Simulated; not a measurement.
# Eu4Mo2Si4C2, PBE: a self-consistent calculation at fixed positions

Program: an electronic-structure code (development build), plane waves with its own PAW datasets. The cell is a known structure type with other elements put in, then strained and with its atoms displaced. It was generated, and needn't be a real material.

## Input

Lengths are in Å, energies in eV and positions fractional. Keys for the starting density, mixing and convergence are left out.

```yaml
crystal:
  lattice:
    - [7.176633, 0.000634, -0.099003]
    - [0.000634, 7.168732, -0.116712]
    - [-0.059754, -0.070442, 4.445924]
  atoms:
    - { symbol: Eu, position: [0.172378, 0.678674, 0.507039] }
    - { symbol: Eu, position: [0.319076, 0.181835, 0.511361] }
    - { symbol: Eu, position: [0.825049, 0.325703, 0.470847] }
    - { symbol: Eu, position: [0.670701, 0.816249, 0.508537] }
    - { symbol: Mo, position: [0.995879, 0.999266, 0.008158] }
    - { symbol: Mo, position: [0.499828, 0.506754, 0.009289] }
    - { symbol: Si, position: [0.61045, 0.13544, 0.9745] }
    - { symbol: Si, position: [0.884432, 0.633942, 0.985315] }
    - { symbol: Si, position: [0.375226, 0.869393, 0.017213] }
    - { symbol: Si, position: [0.122026, 0.365892, 0.988806] }
    - { symbol: C, position: [0.995124, 0.982379, 0.474159] }
    - { symbol: C, position: [0.50305, 0.500246, 0.494684] }
kpoints:
  mp_grid: { grid: [3, 3, 4], shift: [0.5, 0.5, 0.5] }
magnetization:
  spin_polarized: false
scf:
  occupations: { method: fermi_dirac }
  lower_state_search: "off"
hamiltonian:
  pseudopotentials: { kind: paw }
  xc: pbe
basis:
  ecutwfc: 420
```

## Result

- Free energy: -48002.4641 eV per cell, -4000.2053 eV per atom (its zero depends on the PAW datasets)
- Energy extrapolated to zero smearing: -48000.9711 eV per cell
- Valence electrons: 120
- k-points at the start of the run: 18
- Spin: not polarised

Electrons near each atom are the smooth valence density's integral over a sphere (radii in Å: Eu 1.40, Mo 1.40, Si 1.40, C 1.06). The spheres may overlap, only waves up to 11 Å⁻¹ are summed, and the values aren't ionic charges.

| Atom | Electrons |
|---|---|
| Eu 1 | 14.81 |
| Eu 2 | 14.80 |
| Eu 3 | 14.78 |
| Eu 4 | 14.80 |
| Mo 5 | 12.51 |
| Mo 6 | 12.48 |
| Si 7 | 3.27 |
| Si 8 | 3.30 |
| Si 9 | 3.29 |
| Si 10 | 3.30 |
| C 11 | 3.62 |
| C 12 | 3.60 |

Long-wave Fourier components of the smooth valence density, as its integral over the cell times exp(-iG·r), in electrons:

| h k l | d, Å | Re | Im |
|---|---|---|---|
| 1 0 0 | 7.175 | 0.33 | -0.14 |
| 0 1 0 | 7.166 | -1.07 | 1.19 |
| 1 -1 0 | 5.071 | 14.0 | -0.06 |
| 1 1 0 | 5.069 | 12.8 | -0.73 |
| 0 0 1 | 4.443 | -26.8 | -1.44 |
| 0 1 -1 | 3.832 | 2.58 | -1.18 |
| 1 0 -1 | 3.824 | -2.40 | 1.86 |
| 1 0 1 | 3.732 | 2.04 | -1.23 |
| 0 1 1 | 3.723 | -0.91 | 0.59 |
| 2 0 0 | 3.587 | -1.76 | -0.50 |
| 0 2 0 | 3.583 | -5.32 | 0.13 |
| 1 1 -1 | 3.413 | 20.2 | 4.37 |
| 1 -1 1 | 3.348 | 16.9 | 1.50 |
| 1 -1 -1 | 3.336 | 16.4 | 0.00 |

This state isn't known to be the ground state.
